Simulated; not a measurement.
# Te6Y2, HSE06: a self-consistent calculation at fixed positions

Program: an electronic-structure code (development build), plane waves with its own PAW datasets. The cell is a known structure type with other elements put in, at an estimated volume. It was generated, and needn't be a real material.

## Input

Lengths are in Å, energies in eV and positions fractional. Keys for the starting density, mixing and convergence are left out.

```yaml
crystal:
  lattice:
    - [6.991629, 0.0, 0.0]
    - [-3.495815, 6.054935, 0.0]
    - [-3.495815, 2.018312, 6.500019]
  atoms:
    - { symbol: Te, position: [0.07123, 0.58246, 0.24936] }
    - { symbol: Te, position: [0.41754, 0.23941, 0.24936] }
    - { symbol: Te, position: [0.76059, 0.92877, 0.24936] }
    - { symbol: Te, position: [0.92877, 0.41754, 0.75064] }
    - { symbol: Te, position: [0.58246, 0.76059, 0.75064] }
    - { symbol: Te, position: [0.23941, 0.07123, 0.75064] }
    - { symbol: "Y", position: [0.16627, 0.83373, 0.49881] }
    - { symbol: "Y", position: [0.83373, 0.16627, 0.50119] }
kpoints:
  mp_grid: { grid: [2, 2, 2], shift: [0, 0, 0] }
magnetization:
  spin_polarized: false
scf:
  occupations: { method: fermi_dirac, width: 0.0657 }
hamiltonian:
  pseudopotentials: { kind: paw }
  xc: hse06
basis:
  ecutwfc: 420
```

## Result

The hybrid ran on the mesh above. Its free energy and density were then corrected to a 3×3×3 mesh, by adding the change that a PBE run showed between the two meshes.

- Free energy: -49609.7565 eV per cell, -6201.2196 eV per atom (its zero depends on the PAW datasets)
- Valence electrons: 118
- k-points at the start of the run: 4
- Spin: not polarised

Electrons near each atom are the smooth valence density's integral over a sphere (radii in Å: Te 1.40, Y 1.40). The spheres may overlap, only waves up to 11 Å⁻¹ are summed, and the values aren't ionic charges.

| Atom | Electrons |
|---|---|
| Te 1 | 14.07 |
| Te 2 | 14.07 |
| Te 3 | 14.07 |
| Te 4 | 14.07 |
| Te 5 | 14.07 |
| Te 6 | 14.07 |
| Y 7 | 9.18 |
| Y 8 | 9.18 |

Long-wave Fourier components of the smooth valence density, as its integral over the cell times exp(-iG·r), in electrons:

| h k l | d, Å | Re | Im |
|---|---|---|---|
| 0 0 1 | 6.500 | -17.8 | 0.00 |
| 0 1 0 | 5.783 | 11.4 | 0.00 |
| 1 0 0 | 5.783 | 11.4 | 0.00 |
| 1 -1 -1 | 5.783 | 11.4 | 0.00 |
| 1 0 -1 | 5.144 | -9.91 | 0.00 |
| 0 1 1 | 5.144 | -9.91 | 0.00 |
| 1 -1 0 | 5.144 | -9.91 | 0.00 |
| 0 1 -1 | 3.797 | -5.24 | 0.00 |
| 1 0 1 | 3.797 | -5.24 | 0.00 |
| 1 -1 -2 | 3.797 | -5.24 | 0.00 |
| 2 -1 -1 | 3.496 | -19.2 | 0.00 |
| 1 1 0 | 3.496 | -19.2 | 0.00 |
| 1 -2 -1 | 3.496 | -19.2 | 0.00 |
| 0 1 2 | 3.279 | 3.63 | 0.00 |

This state isn't known to be the ground state.
